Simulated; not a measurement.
# Zr2F12Cs4, a composed functional: a self-consistent calculation at fixed positions

Program: an electronic-structure code (development build), plane waves with its own PAW datasets. The cell is disordered. It was generated, and needn't be a real material.

## Input

Lengths are in Å, energies in eV and positions fractional. Keys for the starting density, mixing and convergence are left out.

```yaml
crystal:
  lattice:
    - [7.64622, -0.111345, 1.460692]
    - [0.538263, 6.186035, -1.280954]
    - [-0.2007, -0.36321, 7.828871]
  atoms:
    - { symbol: Zr, position: [0.42874, 0.197977, 0.971889] }
    - { symbol: Zr, position: [0.507301, 0.567361, 0.311321] }
    - { symbol: F, position: [0.924984, 0.261224, 0.921473] }
    - { symbol: F, position: [0.143626, 0.285829, 0.883133] }
    - { symbol: F, position: [0.084799, 0.064078, 0.06498] }
    - { symbol: F, position: [0.594255, 0.984085, 0.115524] }
    - { symbol: F, position: [0.722598, 0.293806, 0.854084] }
    - { symbol: F, position: [0.27017, 0.531525, 0.953942] }
    - { symbol: F, position: [0.923941, 0.928305, 0.550641] }
    - { symbol: F, position: [0.290564, 0.299635, 0.286242] }
    - { symbol: F, position: [0.199607, 0.312787, 0.671424] }
    - { symbol: F, position: [0.461632, 0.585465, 0.024416] }
    - { symbol: F, position: [0.14307, 0.313158, 0.15383] }
    - { symbol: F, position: [0.920213, 0.316594, 0.721247] }
    - { symbol: Cs, position: [0.698238, 0.700566, 0.758388] }
    - { symbol: Cs, position: [0.556662, 0.126475, 0.497963] }
    - { symbol: Cs, position: [0.199156, 0.78559, 0.714343] }
    - { symbol: Cs, position: [0.943436, 0.704886, 0.180977] }
kpoints:
  mp_grid: { grid: [3, 3, 3], shift: [0.5, 0.5, 0.5] }
magnetization:
  spin_polarized: false
scf:
  occupations: { method: gaussian, width: 0.1735 }
  lower_state_search: "off"
hamiltonian:
  pseudopotentials: { kind: paw }
  xc:
    exchange: { pbe: { weight: 1.0, kappa: 1.198, mu: 0.2747 } }
    correlation: { pbe: { weight: 1.0, beta: 0.0601 } }
basis:
  ecutwfc: 420
```

## Result

- Free energy: -41161.5710 eV per cell, -2286.7539 eV per atom (its zero depends on the PAW datasets)
- Energy extrapolated to zero smearing: -41161.4435 eV per cell
- Valence electrons: 144
- k-points at the start of the run: 14
- Spin: not polarised

Electrons near each atom are the smooth valence density's integral over a sphere (radii in Å: Zr 1.40, F 0.96, Cs 1.40). The spheres may overlap, only waves up to 11 Å⁻¹ are summed, and the values aren't ionic charges.

| Atom | Electrons |
|---|---|
| Zr 1 | 9.62 |
| Zr 2 | 9.82 |
| F 3 | 6.58 |
| F 4 | 6.61 |
| F 5 | 6.65 |
| F 6 | 6.66 |
| F 7 | 6.66 |
| F 8 | 6.72 |
| F 9 | 6.66 |
| F 10 | 6.66 |
| F 11 | 6.61 |
| F 12 | 6.70 |
| F 13 | 6.69 |
| F 14 | 6.61 |
| Cs 15 | 6.73 |
| Cs 16 | 6.71 |
| Cs 17 | 6.71 |
| Cs 18 | 6.71 |

Long-wave Fourier components of the smooth valence density, as its integral over the cell times exp(-iG·r), in electrons:

| h k l | d, Å | Re | Im |
|---|---|---|---|
| 1 0 0 | 7.659 | -0.89 | -14.3 |
| 0 0 1 | 7.474 | 31.6 | 9.30 |
| 0 1 0 | 6.123 | -10.4 | -29.2 |
| 1 0 1 | 5.894 | -6.77 | 5.08 |
| 0 1 -1 | 5.479 | -18.1 | -16.3 |
| 1 1 0 | 4.969 | -6.80 | 3.20 |
| 1 0 -1 | 4.932 | 5.41 | -26.4 |
| 1 -1 0 | 4.616 | 21.3 | 20.2 |
| 1 -1 1 | 4.593 | -3.32 | -6.25 |
| 1 1 -1 | 4.332 | -13.6 | -14.1 |
| 0 1 1 | 4.231 | 1.78 | -16.3 |
| 1 1 1 | 3.968 | 8.27 | -1.20 |
| 2 0 0 | 3.830 | 8.14 | -6.34 |
| 0 0 2 | 3.737 | 1.51 | -3.52 |

This state isn't known to be the ground state.
